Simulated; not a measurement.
# Zr4C4TeIBi, r2SCAN: a self-consistent calculation at fixed positions

Program: an electronic-structure code (development build), plane waves with its own PAW datasets. The cell is a stack of two films. It was generated, and needn't be a real material.

## Input

Lengths are in Å, energies in eV and positions fractional. Keys for the starting density, mixing and convergence are left out.

```yaml
crystal:
  lattice:
    - [3.911108, -0.021558, -0.024014]
    - [1.936884, 3.340006, -0.011547]
    - [-0.11084, 0.00245, 17.866222]
  atoms:
    - { symbol: Zr, position: [0.774897, 0.077305, 0.086352] }
    - { symbol: Zr, position: [0.13756, 0.381251, 0.216083] }
    - { symbol: Zr, position: [0.414071, 0.734183, 0.332963] }
    - { symbol: Zr, position: [0.793828, 0.074413, 0.426706] }
    - { symbol: C, position: [0.117366, 0.45783, 0.028169] }
    - { symbol: C, position: [0.376916, 0.773206, 0.157125] }
    - { symbol: C, position: [0.726149, 0.109917, 0.270164] }
    - { symbol: C, position: [0.085868, 0.442164, 0.38365] }
    - { symbol: Te, position: [0.582906, 0.23678, 0.755886] }
    - { symbol: I, position: [0.860278, 0.54701, 0.918612] }
    - { symbol: Bi, position: [0.237201, 0.910779, 0.550667] }
kpoints:
  mp_grid: { grid: [5, 5, 1], shift: [0.5, 0.0, 0.5] }
magnetization:
  spin_polarized: false
scf:
  occupations: { method: fermi_dirac }
  lower_state_search: "off"
hamiltonian:
  pseudopotentials: { kind: paw }
  xc: r2scan
basis:
  ecutwfc: 500
```

## Result

- Free energy: -44716.7915 eV per cell, -4065.1629 eV per atom (its zero depends on the PAW datasets)
- Energy extrapolated to zero smearing: -44716.6733 eV per cell
- Valence electrons: 112
- k-points at the start of the run: 13
- Spin: not polarised

Electrons near each atom are the smooth valence density's integral over a sphere (radii in Å: Zr 1.40, C 1.06, Te 1.40, I 1.40, Bi 1.40). The spheres may overlap, only waves up to 11 Å⁻¹ are summed, and the values aren't ionic charges.

| Atom | Electrons |
|---|---|
| Zr 1 | 9.85 |
| Zr 2 | 10.16 |
| Zr 3 | 10.33 |
| Zr 4 | 10.33 |
| C 5 | 3.58 |
| C 6 | 3.61 |
| C 7 | 3.69 |
| C 8 | 3.78 |
| Te 9 | 13.81 |
| I 10 | 15.06 |
| Bi 11 | 12.83 |

Long-wave Fourier components of the smooth valence density, as its integral over the cell times exp(-iG·r), in electrons:

| h k l | d, Å | Re | Im |
|---|---|---|---|
| 0 0 1 | 17.865 | 0.00 | -14.9 |
| 0 0 2 | 8.933 | -0.50 | 10.4 |
| 0 0 3 | 5.955 | -3.63 | -2.24 |
| 0 0 4 | 4.466 | 3.46 | -0.91 |
| 0 0 5 | 3.573 | -3.44 | 20.2 |
| 1 0 0 | 3.394 | 2.18 | 6.69 |
| 1 1 0 | 3.361 | 4.30 | 3.56 |
| 0 1 0 | 3.351 | 1.51 | -6.86 |
| 1 0 -1 | 3.341 | 15.5 | 19.8 |
| 1 0 1 | 3.328 | -1.16 | 8.40 |
| 1 1 -1 | 3.310 | -14.4 | 4.10 |
| 1 1 1 | 3.297 | -18.3 | 3.90 |
| 0 1 1 | 3.293 | -12.4 | -6.87 |
| 0 1 -1 | 3.293 | -23.0 | -1.93 |

This state isn't known to be the ground state.
